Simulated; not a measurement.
# YSi2Ru3Tl2Sb2O4, r2SCAN: a self-consistent calculation at fixed positions

Program: an electronic-structure code (development build), plane waves with its own PAW datasets. The cell is a stack of two films. It was generated, and needn't be a real material.

## Input

Lengths are in Å, energies in eV and positions fractional. Keys for the starting density, mixing and convergence are left out.

```yaml
crystal:
  lattice:
    - [5.913912, -0.029385, 0.005202]
    - [-1.996019, -5.448587, 0.066891]
    - [0.00731, -0.104385, 8.220424]
  atoms:
    - { symbol: "Y", position: [0.545733, 0.174166, 0.275615] }
    - { symbol: Si, position: [0.882702, 0.849441, 0.271976] }
    - { symbol: Si, position: [0.217575, 0.501103, 0.27271] }
    - { symbol: Ru, position: [0.047586, 0.173096, 0.090979] }
    - { symbol: Ru, position: [0.543246, 0.665402, 0.092209] }
    - { symbol: Ru, position: [0.052315, 0.672711, 0.09321] }
    - { symbol: Tl, position: [0.237948, 0.461563, 0.567144] }
    - { symbol: Tl, position: [0.716688, 0.344895, 0.852645] }
    - { symbol: Sb, position: [0.800333, 0.897217, 0.563953] }
    - { symbol: Sb, position: [0.161071, 0.919717, 0.849492] }
    - { symbol: O, position: [0.746375, 0.587489, 0.539129] }
    - { symbol: O, position: [0.125023, 0.956734, 0.594112] }
    - { symbol: O, position: [0.213586, 0.228815, 0.881276] }
    - { symbol: O, position: [0.833875, 0.846289, 0.820371] }
kpoints:
  mp_grid: { grid: [3, 4, 3], shift: [0.0, 0.0, 0.0] }
magnetization:
  spin_polarized: false
scf:
  occupations: { method: fermi_dirac, width: 0.0467 }
  lower_state_search: "off"
hamiltonian:
  pseudopotentials: { kind: paw }
  xc: r2scan
basis:
  ecutwfc: 500
```

## Result

- Free energy: -60991.0305 eV per cell, -4356.5022 eV per atom (its zero depends on the PAW datasets)
- Energy extrapolated to zero smearing: -60991.0056 eV per cell
- Valence electrons: 147
- k-points at the start of the run: 19
- Spin: not polarised

Electrons near each atom are the smooth valence density's integral over a sphere (radii in Å: Y 1.40, Si 1.40, Ru 1.40, Tl 1.40, Sb 1.40, O 0.95). The spheres may overlap, only waves up to 11 Å⁻¹ are summed, and the values aren't ionic charges.

| Atom | Electrons |
|---|---|
| Y 1 | 8.60 |
| Si 2 | 3.87 |
| Si 3 | 4.00 |
| Ru 4 | 15.41 |
| Ru 5 | 15.01 |
| Ru 6 | 15.61 |
| Tl 7 | 11.29 |
| Tl 8 | 11.22 |
| Sb 9 | 14.23 |
| Sb 10 | 14.31 |
| O 11 | 5.81 |
| O 12 | 5.80 |
| O 13 | 5.90 |
| O 14 | 5.80 |

Long-wave Fourier components of the smooth valence density, as its integral over the cell times exp(-iG·r), in electrons:

| h k l | d, Å | Re | Im |
|---|---|---|---|
| 0 0 1 | 8.219 | 23.0 | 3.77 |
| 1 0 0 | 5.563 | 24.4 | -1.07 |
| 0 1 0 | 5.457 | 4.74 | 12.4 |
| 1 -1 0 | 4.793 | 26.9 | -5.04 |
| 1 0 1 | 4.629 | 7.41 | -0.61 |
| 0 1 1 | 4.600 | -1.30 | 8.01 |
| 1 0 -1 | 4.585 | 9.18 | -17.9 |
| 0 1 -1 | 4.494 | -0.92 | -11.5 |
| 1 -1 -1 | 4.164 | -16.5 | -16.2 |
| 1 -1 1 | 4.116 | 7.84 | 0.52 |
| 0 0 2 | 4.109 | 15.0 | -24.0 |
| 1 1 0 | 3.366 | 6.97 | 3.32 |
| 0 1 2 | 3.323 | 9.76 | 20.0 |
| 1 0 2 | 3.322 | 7.24 | -10.7 |

This state isn't known to be the ground state.
